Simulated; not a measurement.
# InKRb2F6, r2SCAN: a self-consistent calculation at fixed positions

Program: an electronic-structure code (development build), plane waves with its own PAW datasets. The cell matches entry 1529482 of the Crystallography Open Database, at 0.985 times its volume per atom.

## Input

Lengths are in Å, energies in eV and positions fractional. Keys for the starting density, mixing and convergence are left out.

```yaml
crystal:
  lattice:
    - [0.0, 4.523051, 4.523051]
    - [4.523051, 0.0, 4.523051]
    - [4.523051, 4.523051, 0.0]
  atoms:
    - { symbol: In, position: [0.0, 0.0, 0.0] }
    - { symbol: K, position: [0.5, 0.5, 0.5] }
    - { symbol: Rb, position: [0.25, 0.25, 0.25] }
    - { symbol: Rb, position: [0.75, 0.75, 0.75] }
    - { symbol: F, position: [0.228, 0.228, 0.772] }
    - { symbol: F, position: [0.772, 0.772, 0.228] }
    - { symbol: F, position: [0.772, 0.228, 0.228] }
    - { symbol: F, position: [0.228, 0.772, 0.772] }
    - { symbol: F, position: [0.228, 0.772, 0.228] }
    - { symbol: F, position: [0.772, 0.228, 0.772] }
kpoints:
  mp_grid: { grid: [4, 4, 4], shift: [0.0, 0.0, 0.0] }
magnetization:
  spin_polarized: false
scf:
  occupations: { method: fermi_dirac }
  lower_state_search: "off"
hamiltonian:
  pseudopotentials: { kind: paw }
  xc: r2scan
basis:
  ecutwfc: 500
```

## Result

- Free energy: -18581.2198 eV per cell, -1858.1220 eV per atom (its zero depends on the PAW datasets)
- Energy extrapolated to zero smearing: -18581.2198 eV per cell
- Valence electrons: 82
- k-points at the start of the run: 8
- Spin: not polarised

Electrons near each atom are the smooth valence density's integral over a sphere (radii in Å: In 1.40, K 1.40, Rb 1.40, F 0.96). The spheres may overlap, only waves up to 11 Å⁻¹ are summed, and the values aren't ionic charges.

| Atom | Electrons |
|---|---|
| In 1 | 11.77 |
| K 2 | 7.96 |
| Rb 3 | 7.44 |
| Rb 4 | 7.44 |
| F 5 | 6.74 |
| F 6 | 6.74 |
| F 7 | 6.74 |
| F 8 | 6.74 |
| F 9 | 6.74 |
| F 10 | 6.74 |

Long-wave Fourier components of the smooth valence density, as its integral over the cell times exp(-iG·r), in electrons:

| h k l | d, Å | Re | Im |
|---|---|---|---|
| 0 0 1 | 5.223 | 8.60 | 0.00 |
| 0 1 0 | 5.223 | 8.60 | 0.00 |
| 1 0 0 | 5.223 | 8.60 | 0.00 |
| 1 1 1 | 5.223 | 8.60 | 0.00 |
| 0 1 1 | 4.523 | 17.6 | 0.00 |
| 1 0 1 | 4.523 | 17.6 | 0.00 |
| 1 1 0 | 4.523 | 17.6 | 0.00 |
| 0 1 -1 | 3.198 | 11.6 | 0.00 |
| 1 0 -1 | 3.198 | 11.6 | 0.00 |
| 1 1 2 | 3.198 | 11.6 | 0.00 |
| 1 -1 0 | 3.198 | 11.6 | 0.00 |
| 1 2 1 | 3.198 | 11.6 | 0.00 |
| 2 1 1 | 3.198 | 11.6 | 0.00 |
| 0 1 2 | 2.728 | 0.95 | 0.00 |

This state isn't known to be the ground state.
